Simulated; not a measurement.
# Tl2Se, a composed functional: a self-consistent calculation at fixed positions

Program: an electronic-structure code (development build), plane waves with its own PAW datasets. The cell is a known structure type with other elements put in, then strained and with its atoms displaced. It was generated, and needn't be a real material.

## Input

Lengths are in Å, energies in eV and positions fractional. Keys for the starting density, mixing and convergence are left out.

```yaml
crystal:
  lattice:
    - [0.003922, 3.857873, 3.858567]
    - [3.859977, 0.003526, 3.858963]
    - [3.86066, 3.858953, 0.002843]
  atoms:
    - { symbol: Tl, position: [0.25197, 0.244712, 0.269003] }
    - { symbol: Tl, position: [0.851505, 0.766908, 0.657251] }
    - { symbol: Se, position: [0.98959, 0.973687, 0.971367] }
kpoints:
  mp_grid: { grid: [4, 4, 4], shift: [0.0, 0.0, 0.0] }
magnetization:
  spin_polarized: false
scf:
  occupations: { method: fermi_dirac }
  lower_state_search: "off"
hamiltonian:
  pseudopotentials: { kind: paw }
  xc: { exchange: r2scan, correlation: pbe }
basis:
  ecutwfc: 500
```

## Result

- Free energy: -28391.6919 eV per cell, -9463.8973 eV per atom (its zero depends on the PAW datasets)
- Energy extrapolated to zero smearing: -28391.6889 eV per cell
- Valence electrons: 42
- k-points at the start of the run: 36
- Spin: not polarised

Electrons near each atom are the smooth valence density's integral over a sphere (radii in Å: Tl 1.40, Se 1.40). The spheres may overlap, only waves up to 11 Å⁻¹ are summed, and the values aren't ionic charges.

| Atom | Electrons |
|---|---|
| Tl 1 | 11.17 |
| Tl 2 | 11.17 |
| Se 3 | 14.94 |

Long-wave Fourier components of the smooth valence density, as its integral over the cell times exp(-iG·r), in electrons:

| h k l | d, Å | Re | Im |
|---|---|---|---|
| 1 1 1 | 4.458 | 11.7 | 5.46 |
| 0 0 1 | 4.454 | 6.91 | 0.92 |
| 0 1 0 | 4.453 | 14.5 | 2.17 |
| 1 0 0 | 4.452 | 18.9 | -0.96 |
| 0 1 1 | 3.858 | -4.41 | 1.00 |
| 1 1 0 | 3.857 | -2.76 | 8.47 |
| 1 0 1 | 3.857 | -4.97 | 4.63 |
| 1 1 2 | 2.729 | 20.2 | 6.87 |
| 1 2 1 | 2.729 | 20.8 | 3.52 |
| 2 1 1 | 2.728 | 19.6 | -0.49 |
| 1 0 -1 | 2.727 | 18.4 | -6.36 |
| 0 1 -1 | 2.726 | 21.1 | -3.15 |
| 1 -1 0 | 2.726 | 21.7 | -4.48 |
| 1 2 2 | 2.328 | 3.96 | 5.91 |

This state isn't known to be the ground state.
